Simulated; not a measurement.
# Ca4Bi2, a composed functional: a self-consistent calculation at fixed positions

Program: an electronic-structure code (development build), plane waves with its own PAW datasets. The cell matches entry 9008354 of the Crystallography Open Database, at 0.997 times its volume per atom.

## Input

Lengths are in Å, energies in eV and positions fractional. Keys for the starting density, mixing and convergence are left out.

```yaml
crystal:
  lattice:
    - [0.0, 4.714782, 0.0]
    - [4.714782, 0.0, 0.0]
    - [2.357391, 2.357391, -8.260857]
  atoms:
    - { symbol: Ca, position: [0.5, 0.0, 0.0] }
    - { symbol: Ca, position: [0.0, 0.5, 0.0] }
    - { symbol: Ca, position: [0.334, 0.334, 0.332] }
    - { symbol: Ca, position: [0.666, 0.666, 0.668] }
    - { symbol: Bi, position: [0.14, 0.14, 0.72] }
    - { symbol: Bi, position: [0.86, 0.86, 0.28] }
kpoints:
  mp_grid: { grid: [3, 3, 1], shift: [0, 0, 0] }
magnetization:
  spin_polarized: false
scf:
  occupations: { method: fermi_dirac }
hamiltonian:
  pseudopotentials: { kind: paw }
  xc: { preset: r2scan0, exx: 0.152 }
basis:
  ecutwfc: 500
```

## Result

The hybrid ran on the mesh above. Its free energy and density were then corrected to a 4×4×2 mesh, by adding the change that an r2SCAN run showed between the two meshes.

- Free energy: -32110.9159 eV per cell, -5351.8193 eV per atom (its zero depends on the PAW datasets)
- Valence electrons: 70
- k-points at the start of the run: 4
- Spin: not polarised

Electrons near each atom are the smooth valence density's integral over a sphere (radii in Å: Ca 1.40, Bi 1.40). The spheres may overlap, only waves up to 11 Å⁻¹ are summed, and the values aren't ionic charges.

| Atom | Electrons |
|---|---|
| Ca 1 | 8.46 |
| Ca 2 | 8.46 |
| Ca 3 | 8.35 |
| Ca 4 | 8.35 |
| Bi 5 | 13.08 |
| Bi 6 | 13.08 |

Long-wave Fourier components of the smooth valence density, as its integral over the cell times exp(-iG·r), in electrons:

| h k l | d, Å | Re | Im |
|---|---|---|---|
| 0 0 1 | 8.261 | 4.08 | 0.00 |
| 0 1 0 | 4.534 | 6.79 | 0.00 |
| 0 1 1 | 4.534 | 6.79 | 0.00 |
| 1 0 0 | 4.534 | 6.79 | 0.00 |
| 1 0 1 | 4.534 | 6.79 | 0.00 |
| 0 0 2 | 4.130 | -12.8 | 0.00 |
| 0 1 2 | 3.582 | -4.10 | 0.00 |
| 0 1 -1 | 3.582 | -4.11 | 0.00 |
| 1 0 2 | 3.582 | -4.10 | 0.00 |
| 1 0 -1 | 3.582 | -4.11 | 0.00 |
| 1 1 1 | 3.334 | 17.9 | 0.00 |
| 1 -1 0 | 3.334 | 17.9 | 0.00 |
| 1 1 0 | 3.092 | -19.9 | 0.00 |
| 1 1 2 | 3.092 | -19.9 | 0.00 |

This state isn't known to be the ground state.
